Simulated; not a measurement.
# Li6Sm2In4, PBE +U: a self-consistent calculation at fixed positions

Program: an electronic-structure code (development build), plane waves with its own PAW datasets. The cell is a known structure type with other elements put in, at an estimated volume. It was generated, and needn't be a real material.

## Input

Lengths are in Å, energies in eV and positions fractional. Keys for the starting density, mixing and convergence are left out.

```yaml
crystal:
  lattice:
    - [4.45196499, 0.0, 7.04821337]
    - [-2.22598299, 3.85551885, 0.0]
    - [4.45196499, 0.0, -7.04821337]
  atoms:
    - { symbol: Li, position: [0.49015, 0.6667, 0.84315] }
    - { symbol: Li, position: [0.99015, 0.6667, 0.34315] }
    - { symbol: Li, position: [0.00985, 0.3333, 0.65685] }
    - { symbol: Li, position: [0.50985, 0.3333, 0.15685] }
    - { symbol: Li, position: [0.25, 0.0, 0.75] }
    - { symbol: Li, position: [0.75, 0.0, 0.25] }
    - { symbol: Sm, position: [0.0, 0.0, 0.0] }
    - { symbol: Sm, position: [0.5, 0.0, 0.5] }
    - { symbol: In, position: [0.28911, 0.6667, 0.04419] }
    - { symbol: In, position: [0.78911, 0.6667, 0.54419] }
    - { symbol: In, position: [0.21089, 0.3333, 0.45581] }
    - { symbol: In, position: [0.71089, 0.3333, 0.95581] }
kpoints:
  mp_grid: { grid: [3, 5, 3], shift: [0.5, 0.0, 0.5] }
magnetization:
  spin_polarized: true
scf:
  occupations: { method: fermi_dirac }
hamiltonian:
  pseudopotentials: { kind: paw }
  xc: pbe
  hubbard:
    projectors: all-electron-ortho-atomic
    sites: [{ species: Sm, l: f, u: 4.55, j: 0.43 }]
basis:
  ecutwfc: 420
```

## Result

- Free energy: -40109.2102 eV per cell, -3342.4342 eV per atom (its zero depends on the PAW datasets)
- Energy extrapolated to zero smearing: -40109.0482 eV per cell
- Valence electrons: 102
- k-points at the start of the run: 23 (the crystal's symmetry wasn't imposed)
- Spin: collinear
- Total spin moment of the cell: about 0.0 μB

Electrons near each atom are the smooth valence density's integral over a sphere (radii in Å: Li 1.40, Sm 1.40, In 1.40). The spheres may overlap, only waves up to 11 Å⁻¹ are summed, and the values aren't ionic charges. The spin moments are the program's own, from other spheres that don't overlap.

| Atom | Electrons | Spin moment, μB |
|---|---|---|
| Li 1 | 2.87 | -0.01 |
| Li 2 | 2.87 | 0.01 |
| Li 3 | 2.87 | 0.01 |
| Li 4 | 2.87 | -0.01 |
| Li 5 | 2.69 | 0.00 |
| Li 6 | 2.69 | 0.00 |
| Sm 7 | 13.82 | -5.70 |
| Sm 8 | 13.82 | 5.70 |
| In 9 | 11.59 | 0.00 |
| In 10 | 11.59 | 0.00 |
| In 11 | 11.59 | 0.00 |
| In 12 | 11.59 | 0.00 |

Long-wave Fourier components of the smooth valence density, as its integral over the cell times exp(-iG·r), in electrons:

| h k l | d, Å | Re | Im |
|---|---|---|---|
| 1 0 -1 | 7.048 | 17.7 | 0.00 |
| 0 1 0 | 3.856 | 3.13 | 0.00 |
| 1 -1 1 | 3.856 | 3.11 | 0.00 |
| 1 0 1 | 3.856 | 3.13 | 0.00 |
| 2 0 -2 | 3.524 | -12.4 | 0.00 |
| 1 -1 -1 | 3.382 | -6.05 | 0.00 |
| 1 1 -1 | 3.382 | 40.6 | 0.00 |
| 0 1 -2 | 3.382 | -6.06 | 0.00 |
| 2 -1 0 | 3.382 | 40.5 | 0.00 |
| 0 0 2 | 3.382 | 40.5 | 0.00 |
| 2 0 0 | 3.382 | -6.08 | 0.00 |
| 2 -1 -2 | 2.601 | 25.3 | 0.00 |
| 2 1 -2 | 2.601 | 39.6 | 0.00 |
| 1 1 -3 | 2.601 | 25.3 | 0.00 |

This state isn't known to be the ground state. An open f shell has many self-consistent states, and a run often ends in a higher one.
